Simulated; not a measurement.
# Si2Cu2Pr2, PBE: a self-consistent calculation at fixed positions

Program: an electronic-structure code (development build), plane waves with its own PAW datasets. The cell is strained, with displaced atoms. It was generated, and needn't be a real material.

## Input

Lengths are in Å, energies in eV and positions fractional. Keys for the starting density, mixing and convergence are left out.

```yaml
crystal:
  lattice:
    - [4.235075, -2.8e-05, -0.001283]
    - [-2.117561, 3.665506, -0.000683]
    - [-0.002403, -0.002866, 7.934828]
  atoms:
    - { symbol: Si, position: [0.332653, 0.668923, 0.746387] }
    - { symbol: Si, position: [0.627134, 0.319672, 0.246617] }
    - { symbol: Cu, position: [0.331854, 0.636998, 0.242264] }
    - { symbol: Cu, position: [0.65255, 0.318336, 0.750978] }
    - { symbol: Pr, position: [0.021654, 0.008196, 0.99085] }
    - { symbol: Pr, position: [0.999694, 0.993967, 0.500595] }
kpoints:
  mp_grid: { grid: [5, 5, 3], shift: [0.0, 0.0, 0.5] }
magnetization:
  spin_polarized: false
scf:
  occupations: { method: fermi_dirac }
  lower_state_search: "off"
hamiltonian:
  pseudopotentials: { kind: paw }
  xc: pbe
basis:
  ecutwfc: 420
```

## Result

- Free energy: -28393.3990 eV per cell, -4732.2332 eV per atom (its zero depends on the PAW datasets)
- Energy extrapolated to zero smearing: -28392.9338 eV per cell
- Valence electrons: 72
- k-points at the start of the run: 38
- Spin: not polarised

Electrons near each atom are the smooth valence density's integral over a sphere (radii in Å: Si 1.40, Cu 1.40, Pr 1.40). The spheres may overlap, only waves up to 11 Å⁻¹ are summed, and the values aren't ionic charges.

| Atom | Electrons |
|---|---|
| Si 1 | 3.44 |
| Si 2 | 3.43 |
| Cu 3 | 18.66 |
| Cu 4 | 18.67 |
| Pr 5 | 10.42 |
| Pr 6 | 10.41 |

Long-wave Fourier components of the smooth valence density, as the integral over the cell of the density times exp(-iG·r), in electrons:

| h k l | d, Å | Re | Im |
|---|---|---|---|
| 0 0 1 | 7.935 | 0.98 | 0.71 |
| 0 0 2 | 3.967 | -20.8 | -0.71 |
| 1 -1 0 | 3.667 | -0.60 | 0.20 |
| 1 0 0 | 3.667 | -4.77 | -2.09 |
| 0 1 0 | 3.666 | -4.21 | -2.55 |
| 1 0 -1 | 3.330 | 22.8 | -0.82 |
| 1 -1 -1 | 3.329 | -25.2 | 2.64 |
| 1 -1 1 | 3.329 | 24.5 | -2.15 |
| 0 1 -1 | 3.329 | -23.3 | -4.04 |
| 1 0 1 | 3.328 | -23.8 | -1.97 |
| 0 1 1 | 3.327 | 22.2 | 3.73 |
| 1 0 -2 | 2.694 | 26.1 | -0.93 |
| 0 1 -2 | 2.693 | 23.5 | 0.78 |
| 1 -1 -2 | 2.693 | 20.1 | -2.40 |

This state isn't known to be the ground state. Spin polarisation was switched off, and a magnetic state may lie much lower.
